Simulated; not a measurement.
# Co6MgP4, r2SCAN: a self-consistent calculation at fixed positions

Program: an electronic-structure code (development build), plane waves with its own PAW datasets. The cell is strained, with displaced atoms. It was generated, and needn't be a real material.

## Input

Lengths are in Å, energies in eV and positions fractional. Keys for the starting density, mixing and convergence are left out.

```yaml
crystal:
  lattice:
    - [3.417648, 5.789086, -0.062127]
    - [-3.241497, 5.687385, -0.033556]
    - [-0.014612, -0.028252, 3.364189]
  atoms:
    - { symbol: Co, position: [0.531851, 0.926064, 0.028028] }
    - { symbol: Co, position: [0.93621, 0.547651, 0.981949] }
    - { symbol: Co, position: [0.545359, 0.543053, 0.986996] }
    - { symbol: Co, position: [0.20823, 0.597881, 0.489892] }
    - { symbol: Co, position: [0.585978, 0.20428, 0.538911] }
    - { symbol: Co, position: [0.19812, 0.195544, 0.529233] }
    - { symbol: Mg, position: [0.014763, 0.968235, 0.998421] }
    - { symbol: P, position: [0.847928, 0.342348, 0.486534] }
    - { symbol: P, position: [0.37472, 0.812557, 0.49789] }
    - { symbol: P, position: [0.831277, 0.796717, 0.497278] }
    - { symbol: P, position: [0.336179, 0.343736, 0.964093] }
kpoints:
  mp_grid: { grid: [3, 3, 5], shift: [0.5, 0.5, 0.5] }
magnetization:
  spin_polarized: false
scf:
  occupations: { method: gaussian, width: 0.033 }
  lower_state_search: "off"
hamiltonian:
  pseudopotentials: { kind: paw }
  xc: r2scan
basis:
  ecutwfc: 500
```

## Result

- Free energy: -35757.0545 eV per cell, -3250.6413 eV per atom (its zero depends on the PAW datasets)
- Energy extrapolated to zero smearing: -35757.0516 eV per cell
- Valence electrons: 132
- k-points at the start of the run: 23
- Spin: not polarised

Electrons near each atom are the smooth valence density's integral over a sphere (radii in Å: Co 1.39, Mg 1.40, P 1.39). The spheres may overlap, only waves up to 11 Å⁻¹ are summed, and the values aren't ionic charges.

| Atom | Electrons |
|---|---|
| Co 1 | 17.23 |
| Co 2 | 17.40 |
| Co 3 | 17.18 |
| Co 4 | 17.57 |
| Co 5 | 17.32 |
| Co 6 | 17.53 |
| Mg 7 | 9.09 |
| P 8 | 5.10 |
| P 9 | 5.28 |
| P 10 | 5.21 |
| P 11 | 5.68 |

Long-wave Fourier components of the smooth valence density, as its integral over the cell times exp(-iG·r), in electrons:

| h k l | d, Å | Re | Im |
|---|---|---|---|
| 1 0 0 | 5.835 | -12.0 | -8.58 |
| 1 1 0 | 5.736 | -12.8 | 6.22 |
| 0 1 0 | 5.683 | -11.9 | -2.29 |
| 0 0 1 | 3.364 | 3.21 | 5.48 |
| 2 1 0 | 3.360 | -7.14 | 0.70 |
| 1 -1 0 | 3.328 | -6.86 | -2.90 |
| 1 2 0 | 3.273 | -7.49 | -0.35 |
| 1 0 -1 | 2.934 | -3.81 | 24.4 |
| 1 1 -1 | 2.923 | -4.09 | -22.9 |
| 2 0 0 | 2.918 | 20.5 | -22.7 |
| 0 1 -1 | 2.896 | -10.6 | 28.8 |
| 1 0 1 | 2.895 | -3.96 | 24.7 |
| 0 1 1 | 2.893 | 1.53 | 24.6 |
| 1 1 1 | 2.881 | -6.34 | -22.5 |

This state isn't known to be the ground state.
